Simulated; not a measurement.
# H2Se, PBE0: a self-consistent calculation at fixed positions

Program: an electronic-structure code (development build), plane waves with its own PAW datasets. The cell is a known structure type with other elements put in, at an estimated volume. It was generated, and needn't be a real material.

## Input

Lengths are in Å, energies in eV and positions fractional. Keys for the starting density, mixing and convergence are left out.

```yaml
crystal:
  lattice:
    - [0.0, 3.026006, 3.026006]
    - [3.026006, 0.0, 3.026006]
    - [3.026006, 3.026006, 0.0]
  atoms:
    - { symbol: H, position: [0.25, 0.25, 0.25] }
    - { symbol: H, position: [0.75, 0.75, 0.75] }
    - { symbol: Se, position: [0.0, 0.0, 0.0] }
kpoints:
  mp_grid: { grid: [3, 3, 3], shift: [0, 0, 0] }
magnetization:
  spin_polarized: false
scf:
  occupations: { method: methfessel_paxton, width: 0.1645 }
hamiltonian:
  pseudopotentials: { kind: paw }
  xc: pbe0
basis:
  ecutwfc: 420
```

## Result

The hybrid ran on the mesh above. Its free energy and density were then corrected to a 5×5×5 mesh, by adding the change that a PBE run showed between the two meshes.

- Free energy: -5496.9643 eV per cell, -1832.3214 eV per atom (its zero depends on the PAW datasets)
- Valence electrons: 18
- k-points at the start of the run: 4
- Spin: not polarised

Electrons near each atom are the smooth valence density's integral over a sphere (radii in Å: H 0.66, Se 1.40). The spheres may overlap, only waves up to 11 Å⁻¹ are summed, and the values aren't ionic charges.

| Atom | Electrons |
|---|---|
| H 1 | 0.36 |
| H 2 | 0.36 |
| Se 3 | 14.52 |

Long-wave Fourier components of the smooth valence density, as its integral over the cell times exp(-iG·r), in electrons:

| h k l | d, Å | Re | Im |
|---|---|---|---|
| 0 0 1 | 3.494 | 11.8 | 0.00 |
| 0 1 0 | 3.494 | 11.8 | 0.00 |
| 1 0 0 | 3.494 | 11.8 | 0.00 |
| 1 1 1 | 3.494 | 11.8 | 0.00 |
| 0 1 1 | 3.026 | 9.81 | 0.00 |
| 1 0 1 | 3.026 | 9.81 | 0.00 |
| 1 1 0 | 3.026 | 9.81 | 0.00 |
| 0 1 -1 | 2.140 | 8.85 | 0.00 |
| 1 0 -1 | 2.140 | 8.85 | 0.00 |
| 1 1 2 | 2.140 | 8.85 | 0.00 |
| 1 2 1 | 2.140 | 8.85 | 0.00 |
| 1 -1 0 | 2.140 | 8.85 | 0.00 |
| 2 1 1 | 2.140 | 8.85 | 0.00 |
| 0 1 2 | 1.825 | 7.07 | 0.00 |

A later search on this cell and these settings reached a state 38 meV per atom lower, so the state above isn't the ground state.
